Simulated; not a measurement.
# ZrC2, r2SCAN: a self-consistent calculation at fixed positions

Program: an electronic-structure code (development build), plane waves with its own PAW datasets. The cell is a known structure type with other elements put in, at an estimated volume. It was generated, and needn't be a real material.

## Input

Lengths are in Å, energies in eV and positions fractional. Keys for the starting density, mixing and convergence are left out.

```yaml
crystal:
  lattice:
    - [3.064259, 0.0, 0.0]
    - [-1.532129, 2.653726, 0.0]
    - [0.0, 0.0, 3.396057]
  atoms:
    - { symbol: Zr, position: [0.0, 0.0, 0.0] }
    - { symbol: C, position: [0.3333, 0.6667, 0.5] }
    - { symbol: C, position: [0.6666, 0.3333, 0.5] }
kpoints:
  mp_grid: { grid: [7, 7, 5], shift: [0.0, 0.0, 0.5] }
magnetization:
  spin_polarized: false
scf:
  occupations: { method: fermi_dirac }
  lower_state_search: "off"
hamiltonian:
  pseudopotentials: { kind: paw }
  xc: r2scan
basis:
  ecutwfc: 500
```

## Result

- Free energy: -4695.9688 eV per cell, -1565.3229 eV per atom (its zero depends on the PAW datasets)
- Energy extrapolated to zero smearing: -4695.9495 eV per cell
- Valence electrons: 20
- k-points at the start of the run: 48
- Spin: not polarised

Electrons near each atom are the smooth valence density's integral over a sphere (radii in Å: Zr 1.40, C 1.06). The spheres may overlap, only waves up to 11 Å⁻¹ are summed, and the values aren't ionic charges.

| Atom | Electrons |
|---|---|
| Zr 1 | 10.52 |
| C 2 | 4.00 |
| C 3 | 4.00 |

Long-wave Fourier components of the smooth valence density, as its integral over the cell times exp(-iG·r), in electrons:

| h k l | d, Å | Re | Im |
|---|---|---|---|
| 0 0 1 | 3.396 | 1.69 | 0.00 |
| 1 0 0 | 2.654 | 3.06 | 0.00 |
| 1 -1 0 | 2.654 | 3.06 | 0.00 |
| 0 1 0 | 2.654 | 3.07 | 0.00 |
| 1 0 1 | 2.091 | 4.72 | 0.00 |
| 1 0 -1 | 2.091 | 4.72 | 0.00 |
| 1 -1 1 | 2.091 | 4.72 | 0.00 |
| 1 -1 -1 | 2.091 | 4.72 | 0.00 |
| 0 1 1 | 2.091 | 4.72 | 0.00 |
| 0 1 -1 | 2.091 | 4.72 | 0.00 |
| 0 0 2 | 1.698 | 3.30 | 0.00 |
| 2 -1 0 | 1.532 | 2.62 | 0.00 |
| 1 1 0 | 1.532 | 2.62 | 0.00 |
| 1 -2 0 | 1.532 | 2.62 | 0.00 |

This state isn't known to be the ground state.
